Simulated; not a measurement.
# S2AgCo2, r2SCAN: a self-consistent calculation at fixed positions

Program: an electronic-structure code (development build), plane waves with its own PAW datasets. The cell is a known structure type with other elements put in, at an estimated volume. It was generated, and needn't be a real material.

## Input

Lengths are in Å, energies in eV and positions fractional. Keys for the starting density, mixing and convergence are left out.

```yaml
crystal:
  lattice:
    - [0.0, 3.637905, 0.0]
    - [3.637905, 0.0, 0.0]
    - [1.818952, 1.818952, -6.299478]
  atoms:
    - { symbol: S, position: [0.3474, 0.3474, 0.3052] }
    - { symbol: S, position: [0.6526, 0.6526, 0.6948] }
    - { symbol: Ag, position: [0.0, 0.0, 0.0] }
    - { symbol: Co, position: [0.75, 0.25, 0.5] }
    - { symbol: Co, position: [0.25, 0.75, 0.5] }
kpoints:
  mp_grid: { grid: [5, 5, 3], shift: [0.0, 0.0, 0.5] }
magnetization:
  spin_polarized: false
scf:
  occupations: { method: gaussian, width: 0.1041 }
  lower_state_search: "off"
hamiltonian:
  pseudopotentials: { kind: paw }
  xc: r2scan
basis:
  ecutwfc: 500
```

## Result

- Free energy: -19678.7040 eV per cell, -3935.7408 eV per atom (its zero depends on the PAW datasets)
- Energy extrapolated to zero smearing: -19678.6876 eV per cell
- Valence electrons: 65
- k-points at the start of the run: 24
- Spin: not polarised

Electrons near each atom are the smooth valence density's integral over a sphere (radii in Å: S 1.32, Ag 1.40, Co 1.39). The spheres may overlap, only waves up to 11 Å⁻¹ are summed, and the values aren't ionic charges.

| Atom | Electrons |
|---|---|
| S 1 | 5.66 |
| S 2 | 5.66 |
| Ag 3 | 17.72 |
| Co 4 | 17.36 |
| Co 5 | 17.36 |

Long-wave Fourier components of the smooth valence density, as its integral over the cell times exp(-iG·r), in electrons:

| h k l | d, Å | Re | Im |
|---|---|---|---|
| 0 0 1 | 6.300 | -17.7 | 0.00 |
| 0 1 0 | 3.495 | 10.2 | 0.00 |
| 0 1 1 | 3.495 | 10.2 | 0.00 |
| 1 0 0 | 3.495 | 10.2 | 0.00 |
| 1 0 1 | 3.495 | 10.2 | 0.00 |
| 0 0 2 | 3.150 | 34.6 | 0.00 |
| 0 1 2 | 2.750 | 16.1 | 0.00 |
| 1 0 2 | 2.750 | 16.1 | 0.00 |
| 0 1 -1 | 2.750 | 16.1 | 0.00 |
| 1 0 -1 | 2.750 | 16.1 | 0.00 |
| 1 1 1 | 2.572 | -8.14 | 0.00 |
| 1 -1 0 | 2.572 | -8.13 | 0.00 |
| 1 1 0 | 2.381 | 31.4 | 0.00 |
| 1 1 2 | 2.381 | 31.4 | 0.00 |

This state isn't known to be the ground state.
